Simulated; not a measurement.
# NaLu, r2SCAN: a self-consistent calculation at fixed positions

Program: an electronic-structure code (development build), plane waves with its own PAW datasets. The cell is a known structure type with other elements put in, then strained and with its atoms displaced. It was generated, and needn't be a real material.

## Input

Lengths are in Å, energies in eV and positions fractional. Keys for the starting density, mixing and convergence are left out.

```yaml
crystal:
  lattice:
    - [0.078625, 2.767481, 2.855784]
    - [2.953676, -0.004537, 2.938946]
    - [2.944879, 2.841846, 0.00426]
  atoms:
    - { symbol: Na, position: [0.001327, 0.003196, 0.021831] }
    - { symbol: Lu, position: [0.492828, 0.503946, 0.502401] }
kpoints:
  mp_grid: { grid: [6, 5, 5], shift: [0.5, 0.0, 0.0] }
magnetization:
  spin_polarized: false
scf:
  occupations: { method: fermi_dirac }
  lower_state_search: "off"
hamiltonian:
  pseudopotentials: { kind: paw }
  xc: r2scan
basis:
  ecutwfc: 500
```

## Result

- Free energy: -16230.1294 eV per cell, -8115.0647 eV per atom (its zero depends on the PAW datasets)
- Energy extrapolated to zero smearing: -16230.1052 eV per cell
- Valence electrons: 34
- k-points at the start of the run: 75
- Spin: not polarised

Electrons near each atom are the smooth valence density's integral over a sphere (radii in Å: Na 1.40, Lu 1.40). The spheres may overlap, only waves up to 11 Å⁻¹ are summed, and the values aren't ionic charges.

| Atom | Electrons |
|---|---|
| Na 1 | 8.63 |
| Lu 2 | 22.77 |

Long-wave Fourier components of the smooth valence density, as its integral over the cell times exp(-iG·r), in electrons:

| h k l | d, Å | Re | Im |
|---|---|---|---|
| 0 1 0 | 3.349 | -11.2 | 0.31 |
| 1 1 1 | 3.341 | -11.3 | -1.22 |
| 0 0 1 | 3.338 | -11.3 | -0.66 |
| 1 0 0 | 3.223 | -11.0 | -0.85 |
| 0 1 1 | 2.908 | 23.1 | -1.67 |
| 1 1 0 | 2.893 | 23.1 | 0.16 |
| 1 0 1 | 2.805 | 22.6 | -0.42 |
| 1 2 1 | 2.083 | 18.6 | -1.27 |
| 1 1 2 | 2.045 | 18.1 | -1.74 |
| 0 1 -1 | 2.043 | 18.3 | 0.50 |
| 1 0 -1 | 2.021 | 18.1 | 1.46 |
| 1 -1 0 | 1.994 | 17.9 | 0.95 |
| 2 1 1 | 1.986 | 17.8 | -0.28 |
| 1 2 2 | 1.770 | -6.41 | -1.15 |

This state isn't known to be the ground state.
